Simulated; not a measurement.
# RbHgF3, a composed functional: a self-consistent calculation at fixed positions

Program: an electronic-structure code (development build), plane waves with its own PAW datasets. The cell matches entry 1527534 of the Crystallography Open Database, at 0.976 times its volume per atom.

## Input

Lengths are in Å, energies in eV and positions fractional. Keys for the starting density, mixing and convergence are left out.

```yaml
crystal:
  lattice:
    - [4.434212, 0.0, 0.0]
    - [0.0, 4.434212, 0.0]
    - [0.0, 0.0, 4.434212]
  atoms:
    - { symbol: Rb, position: [0.0, 0.0, 0.0] }
    - { symbol: Hg, position: [0.5, 0.5, 0.5] }
    - { symbol: F, position: [0.0, 0.5, 0.5] }
    - { symbol: F, position: [0.5, 0.0, 0.5] }
    - { symbol: F, position: [0.5, 0.5, 0.0] }
kpoints:
  mp_grid: { grid: [3, 3, 3], shift: [0, 0, 0] }
magnetization:
  spin_polarized: false
scf:
  occupations: { method: fermi_dirac, width: 0.0554 }
hamiltonian:
  pseudopotentials: { kind: paw }
  xc:
    exchange: pbe
    correlation: pbe
    exx: { coeff: 0.141, omega: 0.273 }
basis:
  ecutwfc: 420
```

## Result

The hybrid ran on the mesh above. Its free energy and density were then corrected to a 4×4×4 mesh, by adding the change that a PBE run showed between the two meshes.

- Free energy: -19509.9687 eV per cell, -3901.9937 eV per atom (its zero depends on the PAW datasets)
- Valence electrons: 50
- k-points at the start of the run: 4
- Spin: not polarised

Electrons near each atom are the smooth valence density's integral over a sphere (radii in Å: Rb 1.40, Hg 1.40, F 0.96). The spheres may overlap, only waves up to 11 Å⁻¹ are summed, and the values aren't ionic charges.

| Atom | Electrons |
|---|---|
| Rb 1 | 7.45 |
| Hg 2 | 18.54 |
| F 3 | 6.71 |
| F 4 | 6.71 |
| F 5 | 6.71 |

Long-wave Fourier components of the smooth valence density, as its integral over the cell times exp(-iG·r), in electrons:

| h k l | d, Å | Re | Im |
|---|---|---|---|
| 0 0 1 | 4.434 | -16.1 | 0.00 |
| 0 1 0 | 4.434 | -16.1 | 0.00 |
| 1 0 0 | 4.434 | -16.1 | 0.00 |
| 0 1 1 | 3.135 | 11.7 | 0.00 |
| 0 1 -1 | 3.135 | 11.7 | 0.00 |
| 1 0 1 | 3.135 | 11.7 | 0.00 |
| 1 0 -1 | 3.135 | 11.7 | 0.00 |
| 1 1 0 | 3.135 | 11.7 | 0.00 |
| 1 -1 0 | 3.135 | 11.7 | 0.00 |
| 1 1 1 | 2.560 | 7.45 | 0.00 |
| 1 1 -1 | 2.560 | 7.45 | 0.00 |
| 1 -1 1 | 2.560 | 7.45 | 0.00 |
| 1 -1 -1 | 2.560 | 7.45 | 0.00 |
| 0 0 2 | 2.217 | 24.9 | 0.00 |

This state isn't known to be the ground state.
